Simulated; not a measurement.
# Cl6Sc2Cs2, r2SCANh: a self-consistent calculation at fixed positions

Program: an electronic-structure code (development build), plane waves with its own PAW datasets. The cell is strained, with displaced atoms. It was generated, and needn't be a real material.

## Input

Lengths are in Å, energies in eV and positions fractional. Keys for the starting density, mixing and convergence are left out.

```yaml
crystal:
  lattice:
    - [7.423456, -0.02539, -0.007187]
    - [-3.733716, 6.380478, 0.062395]
    - [-0.005911, 0.055843, 6.016297]
  atoms:
    - { symbol: Cl, position: [0.164644, 0.842294, 0.247598] }
    - { symbol: Cl, position: [0.322871, 0.162508, 0.745004] }
    - { symbol: Cl, position: [0.162004, 0.31762, 0.245056] }
    - { symbol: Cl, position: [0.833412, 0.156494, 0.746798] }
    - { symbol: Cl, position: [0.681505, 0.836586, 0.2578] }
    - { symbol: Cl, position: [0.837962, 0.672402, 0.743013] }
    - { symbol: Sc, position: [0.998943, 0.999916, 0.999401] }
    - { symbol: Sc, position: [0.998321, 0.999724, 0.498672] }
    - { symbol: Cs, position: [0.328481, 0.667567, 0.75377] }
    - { symbol: Cs, position: [0.66168, 0.331728, 0.251805] }
kpoints:
  mp_grid: { grid: [2, 2, 2], shift: [0, 0, 0] }
magnetization:
  spin_polarized: false
scf:
  occupations: { method: gaussian, width: 0.0642 }
hamiltonian:
  pseudopotentials: { kind: paw }
  xc: r2scanh
basis:
  ecutwfc: 500
```

## Result

The hybrid ran on the mesh above. Its free energy and density were then corrected to a 3×3×3 mesh, by adding the change that an r2SCAN run showed between the two meshes.

- Free energy: -22176.2315 eV per cell, -2217.6231 eV per atom (its zero depends on the PAW datasets)
- Valence electrons: 82
- k-points at the start of the run: 8
- Spin: not polarised

Electrons near each atom are the smooth valence density's integral over a sphere (radii in Å: Cl 1.28, Sc 1.40, Cs 1.40). The spheres may overlap, only waves up to 11 Å⁻¹ are summed, and the values aren't ionic charges.

| Atom | Electrons |
|---|---|
| Cl 1 | 6.29 |
| Cl 2 | 6.29 |
| Cl 3 | 6.30 |
| Cl 4 | 6.29 |
| Cl 5 | 6.30 |
| Cl 6 | 6.29 |
| Sc 7 | 9.69 |
| Sc 8 | 9.72 |
| Cs 9 | 6.68 |
| Cs 10 | 6.68 |

Long-wave Fourier components of the smooth valence density, as its integral over the cell times exp(-iG·r), in electrons:

| h k l | d, Å | Re | Im |
|---|---|---|---|
| 1 -1 0 | 6.432 | 19.8 | -0.40 |
| 1 0 0 | 6.394 | 19.4 | 0.07 |
| 0 1 0 | 6.367 | 19.8 | -0.12 |
| 0 0 1 | 6.016 | -0.51 | -0.03 |
| 1 -1 -1 | 4.418 | 0.49 | 0.95 |
| 0 1 1 | 4.413 | -1.01 | -0.42 |
| 1 0 1 | 4.398 | 0.61 | -0.71 |
| 1 -1 1 | 4.370 | -1.02 | -0.49 |
| 1 0 -1 | 4.365 | -0.39 | -0.82 |
| 0 1 -1 | 4.333 | 0.50 | 0.15 |
| 2 -1 0 | 3.712 | 14.4 | 0.66 |
| 1 -2 0 | 3.696 | 14.4 | 0.72 |
| 1 1 0 | 3.674 | 14.3 | 0.33 |
| 2 -2 0 | 3.216 | -0.88 | 0.31 |

This state isn't known to be the ground state.
